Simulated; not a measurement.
# Ni4Dy4Ge4, PBE: a self-consistent calculation at fixed positions

Program: an electronic-structure code (development build), plane waves with its own PAW datasets. The cell is a known structure type with other elements put in, then strained and with its atoms displaced. It was generated, and needn't be a real material.

## Input

Lengths are in Å, energies in eV and positions fractional. Keys for the starting density, mixing and convergence are left out.

```yaml
crystal:
  lattice:
    - [6.767104, 0.233767, -0.106228]
    - [0.146281, 4.337379, 0.063191]
    - [-0.114269, 0.108628, 7.538661]
  atoms:
    - { symbol: Ni, position: [0.180235, 0.248581, 0.109011] }
    - { symbol: Ni, position: [0.302614, 0.72917, 0.592355] }
    - { symbol: Ni, position: [0.694349, 0.27095, 0.401636] }
    - { symbol: Ni, position: [0.805444, 0.763746, 0.915643] }
    - { symbol: Dy, position: [0.997742, 0.235729, 0.700766] }
    - { symbol: Dy, position: [0.504342, 0.751358, 0.200982] }
    - { symbol: Dy, position: [0.501274, 0.272819, 0.807924] }
    - { symbol: Dy, position: [0.025487, 0.769231, 0.30768] }
    - { symbol: Ge, position: [0.302032, 0.252604, 0.415186] }
    - { symbol: Ge, position: [0.208412, 0.765858, 0.91699] }
    - { symbol: Ge, position: [0.802537, 0.257485, 0.088957] }
    - { symbol: Ge, position: [0.700673, 0.760702, 0.604332] }
kpoints:
  mp_grid: { grid: [3, 4, 3], shift: [0.0, 0.0, 0.0] }
magnetization:
  spin_polarized: false
scf:
  occupations: { method: fermi_dirac }
  lower_state_search: "off"
hamiltonian:
  pseudopotentials: { kind: paw }
  xc: pbe
basis:
  ecutwfc: 420
```

## Result

- Free energy: -82953.9444 eV per cell, -6912.8287 eV per atom (its zero depends on the PAW datasets)
- Energy extrapolated to zero smearing: -82952.4158 eV per cell
- Valence electrons: 208
- k-points at the start of the run: 19
- Spin: not polarised

Electrons near each atom are the smooth valence density's integral over a sphere (radii in Å: Ni 1.38, Dy 1.40, Ge 1.40). The spheres may overlap, only waves up to 11 Å⁻¹ are summed, and the values aren't ionic charges.

| Atom | Electrons |
|---|---|
| Ni 1 | 17.68 |
| Ni 2 | 17.68 |
| Ni 3 | 17.58 |
| Ni 4 | 17.66 |
| Dy 5 | 17.96 |
| Dy 6 | 17.97 |
| Dy 7 | 17.97 |
| Dy 8 | 17.98 |
| Ge 9 | 13.15 |
| Ge 10 | 13.08 |
| Ge 11 | 13.15 |
| Ge 12 | 13.05 |

Long-wave Fourier components of the smooth valence density, as its integral over the cell times exp(-iG·r), in electrons:

| h k l | d, Å | Re | Im |
|---|---|---|---|
| 0 0 1 | 7.533 | 0.56 | -1.83 |
| 1 0 0 | 6.753 | 0.89 | -1.69 |
| 1 0 -1 | 5.111 | 12.6 | 4.80 |
| 1 0 1 | 4.949 | 6.44 | 2.30 |
| 0 1 0 | 4.328 | -0.24 | -0.01 |
| 0 1 1 | 3.804 | 0.52 | -0.01 |
| 0 0 2 | 3.767 | -6.15 | -0.07 |
| 1 1 0 | 3.764 | 9.55 | -1.77 |
| 0 1 -1 | 3.704 | 5.31 | 0.95 |
| 1 -1 0 | 3.535 | 3.90 | 2.03 |
| 1 1 1 | 3.378 | -16.0 | -2.20 |
| 2 0 0 | 3.376 | -22.3 | -5.73 |
| 1 1 -1 | 3.355 | -8.72 | -2.64 |
| 1 0 -2 | 3.336 | 13.2 | 3.96 |

This state isn't known to be the ground state.
